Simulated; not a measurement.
# Os4P8, PBE with spin-orbit coupling: a self-consistent calculation at fixed positions

Program: an electronic-structure code (development build), plane waves with its own PAW datasets. The cell is a known structure type with other elements put in, at an estimated volume. It was generated, and needn't be a real material.

## Input

Lengths are in Å, energies in eV and positions fractional. Keys for the starting density, mixing and convergence are left out.

```yaml
crystal:
  lattice:
    - [5.79538, 0.0, 0.0]
    - [0.0, 5.753611, 0.0]
    - [-2.600724, 0.0, 5.231785]
  atoms:
    - { symbol: Os, position: [0.2723, 0.0031, 0.2832] }
    - { symbol: Os, position: [0.7277, 0.5031, 0.2168] }
    - { symbol: Os, position: [0.7277, 0.9969, 0.7168] }
    - { symbol: Os, position: [0.2723, 0.4969, 0.7832] }
    - { symbol: P, position: [0.3411, 0.3655, 0.1752] }
    - { symbol: P, position: [0.6589, 0.8655, 0.3248] }
    - { symbol: P, position: [0.6589, 0.6345, 0.8248] }
    - { symbol: P, position: [0.3411, 0.1345, 0.6752] }
    - { symbol: P, position: [0.1555, 0.6344, 0.3642] }
    - { symbol: P, position: [0.8445, 0.1344, 0.1358] }
    - { symbol: P, position: [0.8445, 0.3656, 0.6358] }
    - { symbol: P, position: [0.1555, 0.8656, 0.8642] }
kpoints:
  mp_grid: { grid: [4, 3, 4], shift: [0.5, 0.5, 0.0] }
magnetization:
  noncollinear: true
  spin_orbit: true
scf:
  occupations: { method: cold, width: 0.0203 }
hamiltonian:
  pseudopotentials: { kind: paw_fr }
  xc: pbe
basis:
  ecutwfc: 420
```

## Result

- Free energy: -51704.2480 eV per cell, -4308.6873 eV per atom (its zero depends on the PAW datasets)
- Energy extrapolated to zero smearing: -51704.2480 eV per cell
- Valence electrons: 104
- k-points at the start of the run: 16
- Spin: spinor wavefunctions, with every site's spin moment under 0.01 μB

Electrons near each atom are the smooth valence density's integral over a sphere (radii in Å: Os 1.40, P 1.39). The spheres may overlap, only waves up to 11 Å⁻¹ are summed, and the values aren't ionic charges.

| Atom | Electrons |
|---|---|
| Os 1 | 15.57 |
| Os 2 | 15.57 |
| Os 3 | 15.57 |
| Os 4 | 15.57 |
| P 5 | 5.27 |
| P 6 | 5.27 |
| P 7 | 5.27 |
| P 8 | 5.27 |
| P 9 | 4.99 |
| P 10 | 4.99 |
| P 11 | 4.99 |
| P 12 | 4.99 |

Long-wave Fourier components of the smooth valence density, as the integral over the cell of the density times exp(-iG·r), in electrons:

| h k l | d, Å | Re | Im |
|---|---|---|---|
| 1 0 0 | 5.189 | -7.11 | 0.00 |
| 0 1 1 | 3.871 | -7.93 | 0.00 |
| 0 1 -1 | 3.871 | -7.93 | 0.00 |
| 1 1 0 | 3.854 | -0.97 | 0.00 |
| 1 -1 0 | 3.854 | 0.97 | 0.00 |
| 1 1 -1 | 3.751 | 38.6 | 0.00 |
| 1 -1 -1 | 3.751 | 38.6 | 0.00 |
| 1 0 -2 | 2.915 | -9.00 | 0.00 |
| 0 2 0 | 2.877 | 33.1 | 0.00 |
| 1 1 1 | 2.705 | -23.4 | 0.00 |
| 1 -1 1 | 2.705 | -23.4 | 0.00 |
| 0 0 2 | 2.616 | -32.2 | 0.00 |
| 1 1 -2 | 2.600 | 2.34 | 0.00 |
| 1 -1 -2 | 2.600 | -2.34 | 0.00 |

This state isn't known to be the ground state.
